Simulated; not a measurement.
# Au3Dy6Si12Al18, PBEsol: a self-consistent calculation at fixed positions

Program: an electronic-structure code (development build), plane waves with its own PAW datasets. The cell is a slab in vacuum. It was generated, and needn't be a real material.

## Input

Lengths are in Å, energies in eV and positions fractional. Keys for the starting density, mixing and convergence are left out.

```yaml
crystal:
  lattice:
    - [4.115726, 0.0, 0.0]
    - [-2.376907, -17.052482, 0.0]
    - [0.0, 0.0, 22.212246]
  atoms:
    - { symbol: Au, position: [0.651055, 0.04182, 0.148274] }
    - { symbol: Au, position: [0.170698, 0.036851, 0.30107] }
    - { symbol: Au, position: [0.660716, 0.071259, 0.4776] }
    - { symbol: Dy, position: [0.24883, 0.315541, 0.08447] }
    - { symbol: Dy, position: [0.667147, 0.333405, 0.232703] }
    - { symbol: Dy, position: [0.227453, 0.354208, 0.404563] }
    - { symbol: Dy, position: [0.383112, 0.691235, 0.059324] }
    - { symbol: Dy, position: [0.961051, 0.737586, 0.212204] }
    - { symbol: Dy, position: [0.419551, 0.747301, 0.392033] }
    - { symbol: Si, position: [0.758889, 0.431993, 0.125999] }
    - { symbol: Si, position: [0.254479, 0.439778, 0.289027] }
    - { symbol: Si, position: [0.808054, 0.458869, 0.468298] }
    - { symbol: Si, position: [0.832899, 0.611618, 0.006673] }
    - { symbol: Si, position: [0.323046, 0.607642, 0.180084] }
    - { symbol: Si, position: [0.927039, 0.63031, 0.340422] }
    - { symbol: Si, position: [0.681334, 0.210138, 0.021018] }
    - { symbol: Si, position: [0.180105, 0.231875, 0.174672] }
    - { symbol: Si, position: [0.721158, 0.257832, 0.354328] }
    - { symbol: Si, position: [0.98456, 0.824376, 0.112454] }
    - { symbol: Si, position: [0.505419, 0.837971, 0.267265] }
    - { symbol: Si, position: [0.051339, 0.859865, 0.426499] }
    - { symbol: Al, position: [0.581558, 0.076769, 0.038835] }
    - { symbol: Al, position: [0.135519, 0.088466, 0.203575] }
    - { symbol: Al, position: [0.65432, 0.095832, 0.365233] }
    - { symbol: Al, position: [0.05548, 0.983528, 0.09674] }
    - { symbol: Al, position: [0.580886, 0.98826, 0.260252] }
    - { symbol: Al, position: [0.071358, 0.011282, 0.414937] }
    - { symbol: Al, position: [0.630193, 0.165901, 0.137139] }
    - { symbol: Al, position: [0.175274, 0.193163, 0.298174] }
    - { symbol: Al, position: [0.63719, 0.233909, 0.47643] }
    - { symbol: Al, position: [0.474977, 0.857779, 0.149654] }
    - { symbol: Al, position: [0.017046, 0.895015, 0.326714] }
    - { symbol: Al, position: [0.516229, 0.903756, 0.483838] }
    - { symbol: Al, position: [0.760025, 0.452498, 0.01355] }
    - { symbol: Al, position: [0.28939, 0.465399, 0.186134] }
    - { symbol: Al, position: [0.811656, 0.502333, 0.324747] }
    - { symbol: Al, position: [0.802885, 0.573865, 0.111341] }
    - { symbol: Al, position: [0.425149, 0.60936, 0.286244] }
    - { symbol: Al, position: [0.968603, 0.618072, 0.453434] }
kpoints:
  mp_grid: { grid: [5, 1, 1], shift: [0.0, 0.5, 0.0] }
magnetization:
  spin_polarized: false
scf:
  occupations: { method: fermi_dirac }
  lower_state_search: "off"
hamiltonian:
  pseudopotentials: { kind: paw }
  xc: pbesol
basis:
  ecutwfc: 420
```

## Result

- Free energy: -118873.2263 eV per cell, -3048.0314 eV per atom (its zero depends on the PAW datasets)
- Energy extrapolated to zero smearing: -118870.7384 eV per cell
- Valence electrons: 279
- k-points at the start of the run: 3
- Spin: not polarised

Electrons near each atom are the smooth valence density's integral over a sphere (radii in Å: Au 1.40, Dy 1.40, Si 1.40, Al 1.40). The spheres may overlap, only waves up to 11 Å⁻¹ are summed, and the values aren't ionic charges.

| Atom | Electrons |
|---|---|
| Au 1 | 18.42 |
| Au 2 | 18.44 |
| Au 3 | 17.82 |
| Dy 4 | 18.00 |
| Dy 5 | 17.94 |
| Dy 6 | 17.90 |
| Dy 7 | 17.93 |
| Dy 8 | 17.95 |
| Dy 9 | 17.91 |
| Si 10 | 3.53 |
| Si 11 | 3.52 |
| Si 12 | 2.81 |
| Si 13 | 3.21 |
| Si 14 | 3.46 |
| Si 15 | 3.63 |
| Si 16 | 3.08 |
| Si 17 | 3.62 |
| Si 18 | 3.30 |
| Si 19 | 3.53 |
| Si 20 | 3.34 |
| Si 21 | 3.54 |
| Al 22 | 2.10 |
| Al 23 | 2.58 |
| Al 24 | 2.16 |
| Al 25 | 2.10 |
| Al 26 | 2.58 |
| Al 27 | 2.17 |
| Al 28 | 2.71 |
| Al 29 | 2.00 |
| Al 30 | 1.68 |
| Al 31 | 2.27 |
| Al 32 | 2.28 |
| Al 33 | 1.92 |
| Al 34 | 1.77 |
| Al 35 | 2.32 |
| Al 36 | 2.30 |
| Al 37 | 2.23 |
| Al 38 | 2.26 |
| Al 39 | 1.79 |

Long-wave Fourier components of the smooth valence density, as its integral over the cell times exp(-iG·r), in electrons:

| h k l | d, Å | Re | Im |
|---|---|---|---|
| 0 0 1 | 22.212 | -0.47 | -178 |
| 0 1 0 | 17.052 | 12.2 | -11.3 |
| 0 1 1 | 13.526 | -24.8 | -3.40 |
| 0 1 -1 | 13.526 | -13.8 | 13.9 |
| 0 0 2 | 11.106 | -5.18 | -8.46 |
| 0 1 2 | 9.306 | -9.32 | 0.07 |
| 0 1 -2 | 9.306 | -1.85 | -3.95 |
| 0 2 0 | 8.526 | -25.2 | -3.17 |
| 0 2 1 | 7.960 | -10.7 | 9.29 |
| 0 2 -1 | 7.960 | -24.2 | -26.5 |
| 0 0 3 | 7.404 | -15.3 | -54.1 |
| 0 1 3 | 6.792 | -19.2 | 20.3 |
| 0 1 -3 | 6.792 | -18.8 | 3.49 |
| 0 2 2 | 6.763 | -12.5 | -8.00 |

This state isn't known to be the ground state.
